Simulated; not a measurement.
# Cs3Se2O8H, PBE: a self-consistent calculation at fixed positions

Program: an electronic-structure code (development build), plane waves with its own PAW datasets. The cell is strained, with displaced atoms. It was generated, and needn't be a real material.

## Input

Lengths are in Å, energies in eV and positions fractional. Keys for the starting density, mixing and convergence are left out.

```yaml
crystal:
  lattice:
    - [5.339449, 3.130105, -0.066283]
    - [5.295728, -3.055537, -0.07159]
    - [3.243624, 0.015564, -7.730347]
  atoms:
    - { symbol: Cs, position: [0.999234, 0.011688, 0.991715] }
    - { symbol: Cs, position: [0.187841, 0.198143, 0.401106] }
    - { symbol: Cs, position: [0.794806, 0.799446, 0.604123] }
    - { symbol: Se, position: [0.429595, 0.419058, 0.766193] }
    - { symbol: Se, position: [0.574274, 0.553996, 0.235437] }
    - { symbol: O, position: [0.708941, 0.27685, 0.301933] }
    - { symbol: O, position: [0.724901, 0.309498, 0.694371] }
    - { symbol: O, position: [0.320062, 0.716639, 0.680992] }
    - { symbol: O, position: [0.275667, 0.695229, 0.315316] }
    - { symbol: O, position: [0.38931, 0.40025, 0.977401] }
    - { symbol: O, position: [0.611744, 0.600427, 0.030351] }
    - { symbol: O, position: [0.292953, 0.289259, 0.738653] }
    - { symbol: O, position: [0.717947, 0.703995, 0.263273] }
    - { symbol: H, position: [0.508057, 0.499287, 0.001422] }
kpoints:
  mp_grid: { grid: [4, 4, 3], shift: [0.0, 0.5, 0.5] }
magnetization:
  spin_polarized: false
scf:
  occupations: { method: fermi_dirac }
  lower_state_search: "off"
hamiltonian:
  pseudopotentials: { kind: paw }
  xc: pbe
basis:
  ecutwfc: 420
```

## Result

- Free energy: -32501.1751 eV per cell, -2321.5125 eV per atom (its zero depends on the PAW datasets)
- Energy extrapolated to zero smearing: -32501.1751 eV per cell
- Valence electrons: 108
- k-points at the start of the run: 24
- Spin: not polarised

Electrons near each atom are the smooth valence density's integral over a sphere (radii in Å: Cs 1.40, Se 1.40, O 0.95, H 0.66). The spheres may overlap, only waves up to 11 Å⁻¹ are summed, and the values aren't ionic charges.

| Atom | Electrons |
|---|---|
| Cs 1 | 6.71 |
| Cs 2 | 6.71 |
| Cs 3 | 6.71 |
| Se 4 | 19.45 |
| Se 5 | 19.56 |
| O 6 | 6.11 |
| O 7 | 5.91 |
| O 8 | 5.89 |
| O 9 | 5.84 |
| O 10 | 5.85 |
| O 11 | 5.97 |
| O 12 | 5.96 |
| O 13 | 5.76 |
| H 14 | 0.79 |

Long-wave Fourier components of the smooth valence density, as its integral over the cell times exp(-iG·r), in electrons:

| h k l | d, Å | Re | Im |
|---|---|---|---|
| 0 0 1 | 7.688 | 1.07 | 0.14 |
| 1 0 0 | 5.256 | -31.5 | 1.05 |
| 0 1 0 | 5.191 | -33.2 | -2.38 |
| 1 1 1 | 5.151 | -17.0 | -0.90 |
| 1 1 0 | 4.876 | 28.7 | -0.64 |
| 1 0 1 | 4.847 | 10.1 | -0.50 |
| 0 1 1 | 4.805 | 9.05 | -0.21 |
| 1 0 -1 | 3.963 | -22.1 | 1.59 |
| 0 1 -1 | 3.930 | -21.5 | -2.56 |
| 1 1 2 | 3.858 | -18.5 | -0.75 |
| 0 0 2 | 3.844 | -31.1 | -0.10 |
| 1 1 -1 | 3.530 | 30.3 | 2.10 |
| 1 0 2 | 3.476 | 32.8 | -0.23 |
| 0 1 2 | 3.464 | 32.8 | 3.12 |

This state isn't known to be the ground state.
